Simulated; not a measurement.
# LiCoO2, a composed functional: a self-consistent calculation at fixed positions

Program: an electronic-structure code (development build), plane waves with its own PAW datasets. The cell is strained, with displaced atoms. It was generated, and needn't be a real material.

## Input

Lengths are in Å, energies in eV and positions fractional. Keys for the starting density, mixing and convergence are left out.

```yaml
crystal:
  lattice:
    - [1.397766, 2.420507, -0.022911]
    - [-1.505265, 2.482572, 0.003121]
    - [-0.007472, -1.653367, 4.626982]
  atoms:
    - { symbol: Li, position: [0.560511, 0.444337, 0.496054] }
    - { symbol: Co, position: [0.03543, 0.969631, 0.969586], spin: 3.0 }
    - { symbol: O, position: [0.300947, 0.265573, 0.765786] }
    - { symbol: O, position: [0.693328, 0.802443, 0.225835] }
kpoints:
  mp_grid: { grid: [5, 4, 2], shift: [0, 0, 0] }
magnetization:
  spin_polarized: true
scf:
  occupations: { method: fermi_dirac }
hamiltonian:
  pseudopotentials: { kind: paw }
  xc:
    exchange: pbe
    correlation: pbe
    exx: { coeff: 0.178, omega: 0.174 }
basis:
  ecutwfc: 420
```

## Result

The hybrid ran on the mesh above. Its free energy and density were then corrected to a 7×7×4 mesh, by adding the change that a PBE run showed between the two meshes.

- Free energy: -6464.7987 eV per cell, -1616.1997 eV per atom (its zero depends on the PAW datasets)
- Valence electrons: 32
- k-points at the start of the run: 22
- Spin: collinear, with every site's spin moment under 0.01 μB

Electrons near each atom are the smooth valence density's integral over a sphere (radii in Å: Li 1.40, Co 1.39, O 0.95). The spheres may overlap, only waves up to 11 Å⁻¹ are summed, and the values aren't ionic charges.

| Atom | Electrons |
|---|---|
| Li 1 | 3.73 |
| Co 2 | 17.68 |
| O 3 | 5.78 |
| O 4 | 5.72 |

Long-wave Fourier components of the smooth valence density, as its integral over the cell times exp(-iG·r), in electrons:

| h k l | d, Å | Re | Im |
|---|---|---|---|
| 0 0 1 | 4.620 | 13.3 | 2.71 |
| 0 1 0 | 2.508 | 10.4 | 1.32 |
| 1 1 -1 | 2.416 | 9.80 | -2.50 |
| 1 0 0 | 2.404 | 6.64 | -1.83 |
| 0 1 -1 | 2.380 | 5.44 | 2.29 |
| 1 0 -1 | 2.324 | 4.20 | -4.94 |
| 0 0 2 | 2.310 | 4.54 | 3.72 |
| 1 1 0 | 2.303 | 5.39 | 1.00 |
| 0 1 1 | 2.063 | 16.7 | 3.09 |
| 1 1 -2 | 2.009 | 16.1 | -5.48 |
| 1 0 1 | 1.982 | 16.2 | -0.56 |
| 0 1 -2 | 1.864 | 5.60 | -1.61 |
| 1 0 -2 | 1.854 | 6.56 | -4.52 |
| 1 1 1 | 1.828 | 5.54 | 1.71 |

This state isn't known to be the ground state.
